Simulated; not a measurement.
# Ca4Ga4Pt4, LDA: a self-consistent calculation at fixed positions

Program: an electronic-structure code (development build), plane waves with its own PAW datasets. The cell matches entry 1527281 of the Crystallography Open Database, at 1.021 times its volume per atom.

## Input

Lengths are in Å, energies in eV and positions fractional. Keys for the starting density, mixing and convergence are left out.

```yaml
crystal:
  lattice:
    - [7.23497, 0.0, 0.0]
    - [0.0, 4.460423, 0.0]
    - [0.0, 0.0, 7.648886]
  atoms:
    - { symbol: Ca, position: [0.0088, 0.25, 0.6911] }
    - { symbol: Ca, position: [0.4912, 0.75, 0.1911] }
    - { symbol: Ca, position: [0.5088, 0.25, 0.8089] }
    - { symbol: Ca, position: [0.9912, 0.75, 0.3089] }
    - { symbol: Ga, position: [0.1704, 0.25, 0.0788] }
    - { symbol: Ga, position: [0.3296, 0.75, 0.5788] }
    - { symbol: Ga, position: [0.6704, 0.25, 0.4212] }
    - { symbol: Ga, position: [0.8296, 0.75, 0.9212] }
    - { symbol: Pt, position: [0.2983, 0.25, 0.4014] }
    - { symbol: Pt, position: [0.2017, 0.75, 0.9014] }
    - { symbol: Pt, position: [0.7983, 0.25, 0.0986] }
    - { symbol: Pt, position: [0.7017, 0.75, 0.5986] }
kpoints:
  mp_grid: { grid: [3, 4, 3], shift: [0.0, 0.5, 0.5] }
magnetization:
  spin_polarized: false
scf:
  occupations: { method: gaussian, width: 0.2028 }
  lower_state_search: "off"
hamiltonian:
  pseudopotentials: { kind: paw }
  xc: lda
basis:
  ecutwfc: 420
```

## Result

- Free energy: -70909.2424 eV per cell, -5909.1035 eV per atom (its zero depends on the PAW datasets)
- Energy extrapolated to zero smearing: -70909.1578 eV per cell
- Valence electrons: 164
- k-points at the start of the run: 8
- Spin: not polarised

Electrons near each atom are the smooth valence density's integral over a sphere (radii in Å: Ca 1.40, Ga 1.40, Pt 1.40). The spheres may overlap, only waves up to 11 Å⁻¹ are summed, and the values aren't ionic charges.

| Atom | Electrons |
|---|---|
| Ca 1 | 8.51 |
| Ca 2 | 8.51 |
| Ca 3 | 8.51 |
| Ca 4 | 8.51 |
| Ga 5 | 12.12 |
| Ga 6 | 12.12 |
| Ga 7 | 12.12 |
| Ga 8 | 12.12 |
| Pt 9 | 17.01 |
| Pt 10 | 17.01 |
| Pt 11 | 17.01 |
| Pt 12 | 17.01 |

Long-wave Fourier components of the smooth valence density, as its integral over the cell times exp(-iG·r), in electrons:

| h k l | d, Å | Re | Im |
|---|---|---|---|
| 1 0 1 | 5.256 | 22.5 | 0.00 |
| 1 0 -1 | 5.256 | 22.5 | 0.00 |
| 0 1 1 | 3.853 | -24.9 | 0.00 |
| 0 1 -1 | 3.853 | 24.9 | 0.00 |
| 0 0 2 | 3.824 | 19.5 | 0.00 |
| 2 0 0 | 3.618 | -37.6 | 0.00 |
| 1 1 1 | 3.401 | 8.20 | 0.00 |
| 1 1 -1 | 3.401 | 8.20 | 0.00 |
| 1 -1 1 | 3.401 | -8.20 | 0.00 |
| 1 -1 -1 | 3.401 | -8.20 | 0.00 |
| 1 0 2 | 3.381 | 14.2 | 0.00 |
| 1 0 -2 | 3.381 | -14.2 | 0.00 |
| 2 0 1 | 3.270 | 2.81 | 0.00 |
| 2 0 -1 | 3.270 | -2.81 | 0.00 |

This state isn't known to be the ground state.
